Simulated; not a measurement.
# ZnO8Cr2Au, a composed functional: a self-consistent calculation at fixed positions

Program: an electronic-structure code (development build), plane waves with its own PAW datasets. The cell is disordered. It was generated, and needn't be a real material.

## Input

Lengths are in Å, energies in eV and positions fractional. Keys for the starting density, mixing and convergence are left out.

```yaml
crystal:
  lattice:
    - [5.334093, -0.348827, 0.885301]
    - [-1.353244, 5.591944, -0.716655]
    - [-0.262231, 1.411096, 5.00533]
  atoms:
    - { symbol: Zn, position: [0.437771, 0.022378, 0.861413] }
    - { symbol: O, position: [0.284364, 0.107263, 0.252079] }
    - { symbol: O, position: [0.410501, 0.619411, 0.960059] }
    - { symbol: O, position: [0.276317, 0.350158, 0.78414] }
    - { symbol: O, position: [0.901969, 0.706452, 0.062511] }
    - { symbol: Cr, position: [0.887036, 0.183407, 0.122207] }
    - { symbol: O, position: [0.135382, 0.653864, 0.648378] }
    - { symbol: O, position: [0.76178, 0.547751, 0.749308] }
    - { symbol: O, position: [0.567636, 0.249485, 0.44282] }
    - { symbol: O, position: [0.573093, 0.395626, 0.089801] }
    - { symbol: Au, position: [0.536472, 0.66597, 0.394366] }
    - { symbol: Cr, position: [0.96339, 0.996425, 0.647034] }
kpoints:
  mp_grid: { grid: [4, 4, 4], shift: [0.5, 0.0, 0.0] }
magnetization:
  spin_polarized: false
scf:
  occupations: { method: fermi_dirac }
  lower_state_search: "off"
hamiltonian:
  pseudopotentials: { kind: paw }
  xc: { exchange: r2scan, correlation: pbe }
basis:
  ecutwfc: 500
```

## Result

- Free energy: -27762.3809 eV per cell, -2313.5317 eV per atom (its zero depends on the PAW datasets)
- Energy extrapolated to zero smearing: -27762.1945 eV per cell
- Valence electrons: 107
- k-points at the start of the run: 32
- Spin: not polarised

Electrons near each atom are the smooth valence density's integral over a sphere (radii in Å: Zn 1.40, O 0.95, Cr 1.40, Au 1.40). The spheres may overlap, only waves up to 11 Å⁻¹ are summed, and the values aren't ionic charges.

| Atom | Electrons |
|---|---|
| Zn 1 | 10.88 |
| O 2 | 5.37 |
| O 3 | 5.33 |
| O 4 | 5.39 |
| O 5 | 5.32 |
| Cr 6 | 12.58 |
| O 7 | 5.31 |
| O 8 | 5.29 |
| O 9 | 5.38 |
| O 10 | 5.32 |
| Au 11 | 17.51 |
| Cr 12 | 12.61 |

Long-wave Fourier components of the smooth valence density, as its integral over the cell times exp(-iG·r), in electrons:

| h k l | d, Å | Re | Im |
|---|---|---|---|
| 0 1 0 | 5.405 | 2.15 | 0.41 |
| 1 0 0 | 5.092 | -12.4 | 5.51 |
| 0 0 1 | 5.089 | 2.98 | 3.41 |
| 1 -1 0 | 4.530 | 15.7 | 1.80 |
| 0 1 1 | 4.123 | -3.24 | -6.25 |
| 1 0 1 | 3.898 | 12.1 | 8.84 |
| 1 -1 -1 | 3.436 | -16.5 | -0.01 |
| 0 1 -1 | 3.393 | 5.52 | -14.4 |
| 1 0 -1 | 3.360 | -6.15 | -8.21 |
| 1 -1 1 | 3.333 | -3.56 | -5.76 |
| 1 1 0 | 3.213 | 13.1 | -7.88 |
| 1 1 1 | 3.014 | -17.7 | -7.60 |
| 1 -2 0 | 2.802 | -0.88 | -6.92 |
| 0 2 0 | 2.703 | 0.46 | -25.9 |

This state isn't known to be the ground state.
